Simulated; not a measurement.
# Na3I2Br2, a composed functional: a self-consistent calculation at fixed positions

Program: an electronic-structure code (development build), plane waves with its own PAW datasets. The cell is a crystal's, with a point defect. It was generated, and needn't be a real material.

## Input

Lengths are in Å, energies in eV and positions fractional. Keys for the starting density, mixing and convergence are left out.

```yaml
crystal:
  lattice:
    - [7.224317, 0.02165, -0.026738]
    - [0.013277, 4.418183, -0.011744]
    - [-0.027607, -0.0198, 7.532807]
  atoms:
    - { symbol: Na, position: [0.542321, 0.018225, 0.737899] }
    - { symbol: Na, position: [0.980294, 0.52531, 0.752108] }
    - { symbol: Na, position: [0.965209, 0.490026, 0.245333] }
    - { symbol: I, position: [0.177871, 0.98957, 0.484122] }
    - { symbol: I, position: [0.377196, 0.459585, 0.992774] }
    - { symbol: Br, position: [0.698256, 0.495468, 0.488782] }
    - { symbol: Br, position: [0.834341, 0.985192, 0.975904] }
kpoints:
  mp_grid: { grid: [3, 4, 3], shift: [0.5, 0.5, 0.5] }
magnetization:
  spin_polarized: false
scf:
  occupations: { method: fermi_dirac, width: 0.0144 }
  lower_state_search: "off"
hamiltonian:
  pseudopotentials: { kind: paw }
  xc: { exchange: r2scan, correlation: pbe }
basis:
  ecutwfc: 500
```

## Result

- Free energy: -25114.6750 eV per cell, -3587.8107 eV per atom (its zero depends on the PAW datasets)
- Energy extrapolated to zero smearing: -25114.6712 eV per cell
- Valence electrons: 75
- k-points at the start of the run: 18
- Spin: not polarised

Electrons near each atom are the smooth valence density's integral over a sphere (radii in Å: Na 1.40, I 1.40, Br 1.40). The spheres may overlap, only waves up to 11 Å⁻¹ are summed, and the values aren't ionic charges.

| Atom | Electrons |
|---|---|
| Na 1 | 8.22 |
| Na 2 | 8.21 |
| Na 3 | 8.20 |
| I 4 | 15.06 |
| I 5 | 15.03 |
| Br 6 | 6.10 |
| Br 7 | 6.12 |

Long-wave Fourier components of the smooth valence density, as its integral over the cell times exp(-iG·r), in electrons:

| h k l | d, Å | Re | Im |
|---|---|---|---|
| 0 0 1 | 7.533 | -0.32 | 7.93 |
| 1 0 0 | 7.224 | 5.10 | -8.46 |
| 1 0 -1 | 5.233 | -8.48 | 10.0 |
| 1 0 1 | 5.195 | -13.4 | -5.70 |
| 0 1 0 | 4.418 | -7.02 | -2.26 |
| 0 1 -1 | 3.820 | -15.7 | -9.63 |
| 0 1 1 | 3.802 | -16.9 | 3.11 |
| 1 1 0 | 3.779 | -5.41 | 0.68 |
| 0 0 2 | 3.766 | 10.1 | 4.00 |
| 1 -1 0 | 3.759 | -2.55 | -7.81 |
| 2 0 0 | 3.612 | 7.51 | 4.65 |
| 1 1 -1 | 3.389 | 7.64 | 32.2 |
| 1 1 1 | 3.367 | -6.11 | 18.4 |
| 1 -1 1 | 3.364 | 4.63 | 15.4 |

This state isn't known to be the ground state.
